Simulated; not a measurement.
# Pb4, PBE: a self-consistent calculation at fixed positions

Program: an electronic-structure code (development build), plane waves with its own PAW datasets. The cell is strained, with displaced atoms. It was generated, and needn't be a real material.

## Input

Lengths are in Å, energies in eV and positions fractional. Keys for the starting density, mixing and convergence are left out.

```yaml
crystal:
  lattice:
    - [-4.749431, -0.060052, 0.062118]
    - [-0.062118, -0.043599, 4.986352]
    - [-2.345723, 4.865177, 2.480636]
  atoms:
    - { symbol: Pb, position: [0.062304, 0.922805, 0.968069] }
    - { symbol: Pb, position: [0.471029, 0.4911, 0.061049] }
    - { symbol: Pb, position: [0.289074, 0.795519, 0.51684] }
    - { symbol: Pb, position: [0.74914, 0.202287, 0.515004] }
kpoints:
  mp_grid: { grid: [4, 4, 4], shift: [0.5, 0.5, 0.0] }
magnetization:
  spin_polarized: false
scf:
  occupations: { method: cold, width: 0.0519 }
  lower_state_search: "off"
hamiltonian:
  pseudopotentials: { kind: paw }
  xc: pbe
basis:
  ecutwfc: 420
```

## Result

- Free energy: -47624.3494 eV per cell, -11906.0874 eV per atom (its zero depends on the PAW datasets)
- Energy extrapolated to zero smearing: -47624.3496 eV per cell
- Valence electrons: 56
- k-points at the start of the run: 32
- Spin: not polarised

Electrons near each atom are the smooth valence density's integral over a sphere (radii in Å: Pb 1.40). The spheres may overlap, only waves up to 11 Å⁻¹ are summed, and the values aren't ionic charges.

| Atom | Electrons |
|---|---|
| Pb 1 | 12.11 |
| Pb 2 | 12.05 |
| Pb 3 | 12.09 |
| Pb 4 | 12.05 |

Long-wave Fourier components of the smooth valence density, as its integral over the cell times exp(-iG·r), in electrons:

| h k l | d, Å | Re | Im |
|---|---|---|---|
| 0 0 1 | 4.915 | -0.89 | 0.26 |
| 0 1 0 | 4.477 | 4.75 | 4.24 |
| 0 1 1 | 4.415 | -7.67 | 10.2 |
| 1 0 0 | 4.316 | -3.06 | -5.32 |
| 1 0 1 | 4.234 | 2.55 | -0.46 |
| 1 1 1 | 3.482 | 1.43 | 4.57 |
| 1 -1 0 | 3.395 | -2.74 | -3.30 |
| 1 1 0 | 2.882 | 27.0 | 0.88 |
| 1 1 2 | 2.802 | 24.0 | -4.10 |
| 1 -1 -1 | 2.801 | 22.9 | -3.08 |
| 1 -1 1 | 2.786 | 25.3 | -9.10 |
| 0 1 -1 | 2.760 | -3.47 | -1.39 |
| 1 0 -1 | 2.728 | 1.49 | -7.36 |
| 0 1 2 | 2.717 | 3.07 | 8.75 |

This state isn't known to be the ground state.
